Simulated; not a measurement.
# VF3K, PBE0: a self-consistent calculation at fixed positions

Program: an electronic-structure code (development build), plane waves with its own PAW datasets. The cell is strained, with displaced atoms. It was generated, and needn't be a real material.

## Input

Lengths are in Å, energies in eV and positions fractional. Keys for the starting density, mixing and convergence are left out.

```yaml
crystal:
  lattice:
    - [4.075523, 0.037874, 0.10527]
    - [0.037874, 4.162541, -0.06511]
    - [0.10527, -0.06511, 3.960134]
  atoms:
    - { symbol: V, position: [0.539646, 0.475977, 0.501671], spin: 2.0 }
    - { symbol: F, position: [0.491507, 0.521601, 0.95356], spin: 0.0 }
    - { symbol: F, position: [0.985554, 0.505639, 0.490665], spin: 0.0 }
    - { symbol: F, position: [0.487866, 0.006324, 0.483036], spin: 0.0 }
    - { symbol: K, position: [0.042622, 0.984332, 0.002612], spin: 0.0 }
kpoints:
  mp_grid: { grid: [5, 4, 5], shift: [0, 0, 0] }
magnetization:
  spin_polarized: true
scf:
  occupations: { method: fermi_dirac }
hamiltonian:
  pseudopotentials: { kind: paw }
  xc: pbe0
basis:
  ecutwfc: 420
```

## Result

- Free energy: -6880.7724 eV per cell, -1376.1545 eV per atom (its zero depends on the PAW datasets)
- Energy extrapolated to zero smearing: -6880.7724 eV per cell
- Valence electrons: 43
- k-points at the start of the run: 51
- Spin: collinear
- Total spin moment of the cell: about 3.0 μB

Electrons near each atom are the smooth valence density's integral over a sphere (radii in Å: V 1.40, F 0.96, K 1.40). The spheres may overlap, only waves up to 11 Å⁻¹ are summed, and the values aren't ionic charges. The spin moments are the program's own, from other spheres that don't overlap.

| Atom | Electrons | Spin moment, μB |
|---|---|---|
| V 1 | 13.05 | 1.98 |
| F 2 | 6.84 | 0.04 |
| F 3 | 6.83 | 0.04 |
| F 4 | 6.79 | 0.03 |
| K 5 | 7.85 | 0.00 |

Long-wave Fourier components of the smooth valence density, as its integral over the cell times exp(-iG·r), in electrons:

| h k l | d, Å | Re | Im |
|---|---|---|---|
| 0 1 0 | 4.160 | -9.76 | -0.06 |
| 1 0 0 | 4.071 | -9.77 | 0.53 |
| 0 0 1 | 3.954 | -10.0 | 0.75 |
| 1 1 0 | 2.939 | 7.68 | -2.61 |
| 1 0 1 | 2.914 | 7.53 | -5.20 |
| 0 1 -1 | 2.914 | 8.10 | 4.47 |
| 1 -1 0 | 2.881 | 6.63 | -5.26 |
| 0 1 1 | 2.820 | 7.47 | 0.47 |
| 1 0 -1 | 2.764 | 7.11 | -2.13 |
| 1 -1 1 | 2.398 | 10.8 | 5.56 |
| 1 1 1 | 2.376 | 10.9 | 2.27 |
| 1 1 -1 | 2.342 | 10.6 | -2.04 |
| 1 -1 -1 | 2.265 | 10.8 | 1.23 |
| 0 2 0 | 2.080 | 21.4 | 0.68 |

This state isn't known to be the ground state. A hybrid can settle in a wrong state on a partly filled d or f shell, so these values are doubtful.
